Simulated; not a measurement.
# Ru4La2, PBEsol: a self-consistent calculation at fixed positions

Program: an electronic-structure code (development build), plane waves with its own PAW datasets. The cell is a known structure type with other elements put in, at an estimated volume. It was generated, and needn't be a real material.

## Input

Lengths are in Å, energies in eV and positions fractional. Keys for the starting density, mixing and convergence are left out.

```yaml
crystal:
  lattice:
    - [0.0, 3.79461126, 3.79461126]
    - [3.79461126, 0.0, 3.79461126]
    - [3.79461126, 3.79461126, 0.0]
  atoms:
    - { symbol: Ru, position: [0.625, 0.625, 0.625] }
    - { symbol: Ru, position: [0.125, 0.625, 0.625] }
    - { symbol: Ru, position: [0.625, 0.625, 0.125] }
    - { symbol: Ru, position: [0.625, 0.125, 0.625] }
    - { symbol: La, position: [0.0, 0.0, 0.0] }
    - { symbol: La, position: [0.25, 0.25, 0.25] }
kpoints:
  mp_grid: { grid: [4, 4, 4], shift: [0.0, 0.0, 0.0] }
magnetization:
  spin_polarized: false
scf:
  occupations: { method: fermi_dirac }
  lower_state_search: "off"
hamiltonian:
  pseudopotentials: { kind: paw }
  xc: pbesol
basis:
  ecutwfc: 420
```

## Result

- Free energy: -35588.9652 eV per cell, -5931.4942 eV per atom (its zero depends on the PAW datasets)
- Energy extrapolated to zero smearing: -35588.8138 eV per cell
- Valence electrons: 86
- k-points at the start of the run: 8
- Spin: not polarised

Electrons near each atom are the smooth valence density's integral over a sphere (radii in Å: Ru 1.40, La 1.40). The spheres may overlap, only waves up to 11 Å⁻¹ are summed, and the values aren't ionic charges.

| Atom | Electrons |
|---|---|
| Ru 1 | 15.27 |
| Ru 2 | 15.27 |
| Ru 3 | 15.27 |
| Ru 4 | 15.27 |
| La 5 | 8.45 |
| La 6 | 8.45 |

Long-wave Fourier components of the smooth valence density, as its integral over the cell times exp(-iG·r), in electrons:

| h k l | d, Å | Re | Im |
|---|---|---|---|
| 0 0 1 | 4.382 | -11.0 | 11.0 |
| 0 1 0 | 4.382 | -11.0 | 11.0 |
| 1 0 0 | 4.382 | -11.0 | 11.0 |
| 1 1 1 | 4.382 | -11.0 | -11.0 |
| 0 1 -1 | 2.683 | 6.32 | 0.00 |
| 1 0 -1 | 2.683 | 6.32 | 0.00 |
| 1 1 2 | 2.683 | 6.32 | 0.00 |
| 1 2 1 | 2.683 | 6.32 | 0.00 |
| 1 -1 0 | 2.683 | 6.32 | 0.00 |
| 2 1 1 | 2.683 | 6.32 | 0.00 |
| 0 1 2 | 2.288 | 12.2 | 12.2 |
| 0 2 1 | 2.288 | 12.2 | 12.2 |
| 1 0 2 | 2.288 | 12.2 | 12.2 |
| 1 1 -1 | 2.288 | 12.2 | -12.2 |

This state isn't known to be the ground state.
